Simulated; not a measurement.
# YbBi, PBE: a self-consistent calculation at fixed positions

Program: an electronic-structure code (development build), plane waves with its own PAW datasets. The cell is a known structure type with other elements put in, at an estimated volume. It was generated, and needn't be a real material.

## Input

Lengths are in Å, energies in eV and positions fractional. Keys for the starting density, mixing and convergence are left out.

```yaml
crystal:
  lattice:
    - [0.0, 3.064968, 3.064968]
    - [3.064968, 0.0, 3.064968]
    - [3.064968, 3.064968, 0.0]
  atoms:
    - { symbol: Yb, position: [0.0, 0.0, 0.0] }
    - { symbol: Bi, position: [0.5, 0.5, 0.5] }
kpoints:
  mp_grid: { grid: [5, 5, 5], shift: [0.0, 0.0, 0.0] }
magnetization:
  spin_polarized: false
scf:
  occupations: { method: fermi_dirac }
  lower_state_search: "off"
hamiltonian:
  pseudopotentials: { kind: paw }
  xc: pbe
basis:
  ecutwfc: 420
```

## Result

- Free energy: -26192.8025 eV per cell, -13096.4013 eV per atom (its zero depends on the PAW datasets)
- Energy extrapolated to zero smearing: -26192.7426 eV per cell
- Valence electrons: 39
- k-points at the start of the run: 10
- Spin: not polarised

Electrons near each atom are the smooth valence density's integral over a sphere (radii in Å: Yb 1.40, Bi 1.40). The spheres may overlap, only waves up to 11 Å⁻¹ are summed, and the values aren't ionic charges.

| Atom | Electrons |
|---|---|
| Yb 1 | 22.08 |
| Bi 2 | 13.09 |

Long-wave Fourier components of the smooth valence density, as its integral over the cell times exp(-iG·r), in electrons:

| h k l | d, Å | Re | Im |
|---|---|---|---|
| 0 1 0 | 3.539 | 8.58 | 0.00 |
| 1 0 0 | 3.539 | 8.58 | 0.00 |
| 0 0 1 | 3.539 | 8.58 | 0.00 |
| 1 1 1 | 3.539 | 8.58 | 0.00 |
| 0 1 1 | 3.065 | 24.7 | 0.00 |
| 1 0 1 | 3.065 | 24.7 | 0.00 |
| 1 1 0 | 3.065 | 24.7 | 0.00 |
| 1 -1 0 | 2.167 | 17.9 | 0.00 |
| 0 1 -1 | 2.167 | 17.9 | 0.00 |
| 1 0 -1 | 2.167 | 17.9 | 0.00 |
| 1 2 1 | 2.167 | 17.9 | 0.00 |
| 2 1 1 | 2.167 | 17.9 | 0.00 |
| 1 1 2 | 2.167 | 17.9 | 0.00 |
| 1 -1 1 | 1.848 | 7.24 | 0.00 |

This state isn't known to be the ground state.
